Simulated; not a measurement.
# Cr2O8V2, LDA +U: a self-consistent calculation at fixed positions

Program: an electronic-structure code (development build), plane waves with its own PAW datasets. The cell is strained, with displaced atoms. It was generated, and needn't be a real material.

## Input

Lengths are in Å, energies in eV and positions fractional. Keys for the starting density, mixing and convergence are left out.

```yaml
crystal:
  lattice:
    - [2.80757438, 4.13840389, 0.00182331]
    - [2.80475304, -4.13649, -0.00201394]
    - [0.00020463, -0.00279425, -6.0224767]
  atoms:
    - { symbol: Cr, position: [0.0021936, 0.00093525, 0.0001469] }
    - { symbol: Cr, position: [0.99706744, 0.99916594, 0.49806279] }
    - { symbol: O, position: [0.24007501, 0.75512612, 0.97274053] }
    - { symbol: O, position: [0.75742202, 0.24064326, 0.47273857] }
    - { symbol: O, position: [0.75952449, 0.24168354, 0.02517162] }
    - { symbol: O, position: [0.24185045, 0.75515544, 0.52532058] }
    - { symbol: O, position: [0.72412734, 0.77688595, 0.74912532] }
    - { symbol: O, position: [0.27063866, 0.22219154, 0.25152327] }
    - { symbol: O, position: [0.77833083, 0.73047961, 0.25005544] }
    - { symbol: O, position: [0.22331569, 0.27398888, 0.75085094] }
    - { symbol: V, position: [0.35522139, 0.64544555, 0.75014032] }
    - { symbol: V, position: [0.64427137, 0.35203224, 0.25002855] }
kpoints:
  mp_grid: { grid: [4, 4, 3], shift: [0.0, 0.5, 0.0] }
magnetization:
  spin_polarized: false
scf:
  occupations: { method: fermi_dirac }
  lower_state_search: "off"
hamiltonian:
  pseudopotentials: { kind: paw }
  xc: lda
  hubbard: { projectors: atomic, sites: [{ species: V, l: d, u_eff: 4.84 }] }
basis:
  ecutwfc: 420
```

## Result

- Free energy: -16799.7193 eV per cell, -1399.9766 eV per atom (its zero depends on the PAW datasets)
- Energy extrapolated to zero smearing: -16799.4965 eV per cell
- Valence electrons: 102
- k-points at the start of the run: 24
- Spin: not polarised

Electrons near each atom are the smooth valence density's integral over a sphere (radii in Å: Cr 1.40, O 0.95, V 1.40). The spheres may overlap, only waves up to 11 Å⁻¹ are summed, and the values aren't ionic charges.

| Atom | Electrons |
|---|---|
| Cr 1 | 13.67 |
| Cr 2 | 13.67 |
| O 3 | 5.73 |
| O 4 | 5.73 |
| O 5 | 5.71 |
| O 6 | 5.72 |
| O 7 | 5.71 |
| O 8 | 5.71 |
| O 9 | 5.69 |
| O 10 | 5.71 |
| V 11 | 15.35 |
| V 12 | 15.14 |

Eigenvalues of the Hubbard occupation matrices (for one spin):

- V 11 3d: 0.43 0.46 0.48 0.50 0.54
- V 12 3d: 0.43 0.46 0.47 0.49 0.54

Long-wave Fourier components of the smooth valence density, as its integral over the cell times exp(-iG·r), in electrons:

| h k l | d, Å | Re | Im |
|---|---|---|---|
| 0 0 1 | 6.022 | -0.05 | -0.15 |
| 1 0 0 | 4.646 | 11.5 | -0.01 |
| 0 1 0 | 4.643 | 11.6 | -0.05 |
| 1 -1 0 | 4.137 | 15.7 | 0.52 |
| 1 0 -1 | 3.679 | -17.6 | 0.00 |
| 0 1 1 | 3.678 | -18.0 | -0.61 |
| 1 0 1 | 3.678 | 17.9 | -0.65 |
| 0 1 -1 | 3.676 | 17.8 | 0.32 |
| 1 -1 -1 | 3.412 | 22.6 | -0.11 |
| 1 -1 1 | 3.409 | -22.7 | -0.30 |
| 0 0 2 | 3.011 | 1.03 | 0.53 |
| 1 1 0 | 2.806 | 33.1 | 0.41 |
| 1 1 1 | 2.544 | 0.30 | -0.51 |
| 1 1 -1 | 2.543 | -0.21 | -0.27 |

This state isn't known to be the ground state.
